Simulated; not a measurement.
# N7Be4Si4, a composed functional: a self-consistent calculation at fixed positions

Program: an electronic-structure code (development build), plane waves with its own PAW datasets. The cell is a crystal's, with a point defect. It was generated, and needn't be a real material.

## Input

Lengths are in Å, energies in eV and positions fractional. Keys for the starting density, mixing and convergence are left out.

```yaml
crystal:
  lattice:
    - [4.860053, -0.092207, 0.031166]
    - [-0.106472, 5.480406, -0.007414]
    - [0.029269, -0.00603, 4.476097]
  atoms:
    - { symbol: "N", position: [0.077885, 0.10436, 0.409716] }
    - { symbol: "N", position: [0.881224, 0.879441, 0.900971] }
    - { symbol: "N", position: [0.58026, 0.374865, 0.397374] }
    - { symbol: Be, position: [0.108445, 0.621502, 0.025356] }
    - { symbol: Be, position: [0.931641, 0.348531, 0.535262] }
    - { symbol: Be, position: [0.397495, 0.106401, 0.488519] }
    - { symbol: Be, position: [0.580161, 0.896057, 0.024343] }
    - { symbol: "N", position: [0.057288, 0.606673, 0.33864] }
    - { symbol: "N", position: [0.91656, 0.355561, 0.898729] }
    - { symbol: "N", position: [0.404884, 0.128515, 0.881038] }
    - { symbol: "N", position: [0.584701, 0.846682, 0.39631] }
    - { symbol: Si, position: [0.0706, 0.108406, 0.053324] }
    - { symbol: Si, position: [0.925254, 0.832323, 0.511235] }
    - { symbol: Si, position: [0.392916, 0.643858, 0.493273] }
    - { symbol: Si, position: [0.57615, 0.417964, 0.95327] }
kpoints:
  mp_grid: { grid: [4, 4, 4], shift: [0.0, 0.0, 0.5] }
magnetization:
  spin_polarized: false
scf:
  occupations: { method: fermi_dirac }
  lower_state_search: "off"
hamiltonian:
  pseudopotentials: { kind: paw }
  xc: { exchange: { rpw86: 0.28, slater: 0.72 }, correlation: pbesol }
basis:
  ecutwfc: 420
```

## Result

- Free energy: -5431.0162 eV per cell, -362.0677 eV per atom (its zero depends on the PAW datasets)
- Energy extrapolated to zero smearing: -5430.9608 eV per cell
- Valence electrons: 59
- k-points at the start of the run: 32
- Spin: not polarised

Electrons near each atom are the smooth valence density's integral over a sphere (radii in Å: N 1.02, Be 1.31, Si 1.40). The spheres may overlap, only waves up to 11 Å⁻¹ are summed, and the values aren't ionic charges.

| Atom | Electrons |
|---|---|
| N 1 | 5.54 |
| N 2 | 5.34 |
| N 3 | 5.06 |
| Be 4 | 3.79 |
| Be 5 | 3.94 |
| Be 6 | 3.93 |
| Be 7 | 3.79 |
| N 8 | 5.50 |
| N 9 | 5.34 |
| N 10 | 5.22 |
| N 11 | 5.53 |
| Si 12 | 6.41 |
| Si 13 | 6.29 |
| Si 14 | 5.93 |
| Si 15 | 4.65 |

Long-wave Fourier components of the smooth valence density, as its integral over the cell times exp(-iG·r), in electrons:

| h k l | d, Å | Re | Im |
|---|---|---|---|
| 0 1 0 | 5.477 | 2.80 | -1.97 |
| 1 0 0 | 4.857 | 3.98 | 2.70 |
| 0 0 1 | 4.476 | -2.83 | -3.27 |
| 1 -1 0 | 3.705 | 2.16 | -2.74 |
| 1 1 0 | 3.567 | -2.42 | -0.22 |
| 0 1 -1 | 3.470 | -1.71 | -6.19 |
| 0 1 1 | 3.462 | 4.94 | -1.24 |
| 1 0 1 | 3.313 | 1.45 | 1.79 |
| 1 0 -1 | 3.271 | 4.28 | 1.46 |
| 1 -1 1 | 2.870 | -0.12 | -1.59 |
| 1 -1 -1 | 2.838 | -2.61 | -1.80 |
| 1 1 1 | 2.800 | -2.73 | 0.19 |
| 1 1 -1 | 2.779 | -2.53 | 2.93 |
| 0 2 0 | 2.739 | -0.23 | 2.69 |

This state isn't known to be the ground state.
